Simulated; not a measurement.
# Nb2P2S2, a composed functional: a self-consistent calculation at fixed positions

Program: an electronic-structure code (development build), plane waves with its own PAW datasets. The cell is strained, with displaced atoms. It was generated, and needn't be a real material.

## Input

Lengths are in Å, energies in eV and positions fractional. Keys for the starting density, mixing and convergence are left out.

```yaml
crystal:
  lattice:
    - [-0.127179, -0.189902, 4.686621]
    - [3.32227, -0.04104, -0.092538]
    - [1.653818, 6.008426, -2.628314]
  atoms:
    - { symbol: Nb, position: [0.616631, 0.917964, 0.243079] }
    - { symbol: Nb, position: [0.430552, 0.085822, 0.777738] }
    - { symbol: P, position: [0.239777, 0.486107, 0.992648] }
    - { symbol: P, position: [0.685743, 0.503728, 0.987817] }
    - { symbol: S, position: [0.236981, 0.767813, 0.434671] }
    - { symbol: S, position: [0.826273, 0.174193, 0.579659] }
kpoints:
  mp_grid: { grid: [4, 6, 3], shift: [0.0, 0.5, 0.0] }
magnetization:
  spin_polarized: false
scf:
  occupations: { method: fermi_dirac, width: 0.0715 }
  lower_state_search: "off"
hamiltonian:
  pseudopotentials: { kind: paw }
  xc:
    exchange: { pbe: { weight: 1.0, kappa: 0.467, mu: 0.1998 } }
    correlation: pbesol
basis:
  ecutwfc: 420
```

## Result

- Free energy: -12378.0481 eV per cell, -2063.0080 eV per atom (its zero depends on the PAW datasets)
- Energy extrapolated to zero smearing: -12378.0276 eV per cell
- Valence electrons: 48
- k-points at the start of the run: 36
- Spin: not polarised

Electrons near each atom are the smooth valence density's integral over a sphere (radii in Å: Nb 1.40, P 1.39, S 1.32). The spheres may overlap, only waves up to 11 Å⁻¹ are summed, and the values aren't ionic charges.

| Atom | Electrons |
|---|---|
| Nb 1 | 11.73 |
| Nb 2 | 12.07 |
| P 3 | 5.14 |
| P 4 | 5.91 |
| S 5 | 5.42 |
| S 6 | 5.47 |

Long-wave Fourier components of the smooth valence density, as its integral over the cell times exp(-iG·r), in electrons:

| h k l | d, Å | Re | Im |
|---|---|---|---|
| 0 0 1 | 5.918 | 1.34 | 0.72 |
| 1 0 -1 | 4.470 | -11.6 | 0.66 |
| 1 0 0 | 4.228 | -14.0 | 1.58 |
| 0 1 0 | 3.218 | 10.2 | -0.01 |
| 0 1 1 | 3.172 | 5.42 | -0.91 |
| 1 0 -2 | 3.143 | 5.91 | 0.22 |
| 0 0 2 | 2.959 | -6.26 | 1.88 |
| 1 0 1 | 2.899 | 1.77 | -0.64 |
| 1 -1 -1 | 2.780 | -6.73 | -0.61 |
| 1 1 0 | 2.635 | -7.03 | 1.86 |
| 0 1 -1 | 2.575 | -9.35 | -0.78 |
| 1 -1 -2 | 2.541 | -0.25 | 1.06 |
| 0 1 2 | 2.505 | -12.1 | 0.59 |
| 1 -1 0 | 2.492 | -6.99 | 1.84 |

This state isn't known to be the ground state.
